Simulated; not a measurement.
# In2O4BrEr, r2SCAN: a self-consistent calculation at fixed positions

Program: an electronic-structure code (development build), plane waves with its own PAW datasets. The cell is a slab in vacuum. It was generated, and needn't be a real material.

## Input

Lengths are in Å, energies in eV and positions fractional. Keys for the starting density, mixing and convergence are left out.

```yaml
crystal:
  lattice:
    - [5.200916, 0.0, 0.0]
    - [-0.488614, 9.054109, 0.0]
    - [0.0, 0.0, 14.575102]
  atoms:
    - { symbol: In, position: [0.397813, 0.750074, 0.037462] }
    - { symbol: In, position: [0.348509, 0.255952, 0.030949] }
    - { symbol: O, position: [0.612836, 0.871318, 0.139015] }
    - { symbol: O, position: [0.15999, 0.847107, 0.128919] }
    - { symbol: O, position: [0.60846, 0.14918, 0.137902] }
    - { symbol: O, position: [0.156115, 0.126052, 0.122843] }
    - { symbol: Br, position: [0.908167, 0.484264, 0.036524] }
    - { symbol: Er, position: [0.845088, 0.994836, 0.048422], spin: 3.0 }
kpoints:
  mp_grid: { grid: [4, 2, 1], shift: [0.0, 0.0, 0.0] }
magnetization:
  spin_polarized: true
scf:
  occupations: { method: fermi_dirac }
hamiltonian:
  pseudopotentials: { kind: paw }
  xc: r2scan
basis:
  ecutwfc: 500
```

## Result

- Free energy: -28383.4686 eV per cell, -3547.9336 eV per atom (its zero depends on the PAW datasets)
- Energy extrapolated to zero smearing: -28383.4231 eV per cell
- Valence electrons: 79
- k-points at the start of the run: 6
- Spin: collinear
- Total spin moment of the cell: about -0.9 μB

Electrons near each atom are the smooth valence density's integral over a sphere (radii in Å: In 1.40, O 0.95, Br 1.40, Er 1.40). The spheres may overlap, only waves up to 11 Å⁻¹ are summed, and the values aren't ionic charges. The spin moments are the program's own, from other spheres that don't overlap.

| Atom | Electrons | Spin moment, μB |
|---|---|---|
| In 1 | 11.47 | -0.03 |
| In 2 | 11.40 | -0.04 |
| O 3 | 5.53 | -0.52 |
| O 4 | 5.39 | -0.85 |
| O 5 | 5.33 | -1.00 |
| O 6 | 5.52 | -0.53 |
| Br 7 | 5.97 | -0.16 |
| Er 8 | 19.97 | 2.92 |

Long-wave Fourier components of the smooth valence density, as its integral over the cell times exp(-iG·r), in electrons:

| h k l | d, Å | Re | Im |
|---|---|---|---|
| 0 0 1 | 14.575 | 67.4 | -31.2 |
| 0 1 0 | 9.054 | 28.6 | 0.19 |
| 0 1 1 | 7.691 | 23.3 | -15.8 |
| 0 1 -1 | 7.691 | 21.8 | 15.7 |
| 0 0 2 | 7.288 | 40.3 | -46.6 |
| 0 1 2 | 5.677 | 9.74 | -23.4 |
| 0 1 -2 | 5.677 | 7.67 | 22.0 |
| 1 0 0 | 5.193 | -2.00 | 1.24 |
| 1 0 1 | 4.892 | 0.01 | 2.06 |
| 1 0 -1 | 4.892 | -2.07 | -0.03 |
| 0 0 3 | 4.858 | 14.0 | -42.4 |
| 1 -1 0 | 4.614 | 6.07 | 12.5 |
| 0 2 0 | 4.527 | -1.23 | 2.77 |
| 1 1 0 | 4.404 | 2.69 | 8.94 |

This state isn't known to be the ground state. An open f shell has many self-consistent states, and a run often ends in a higher one.
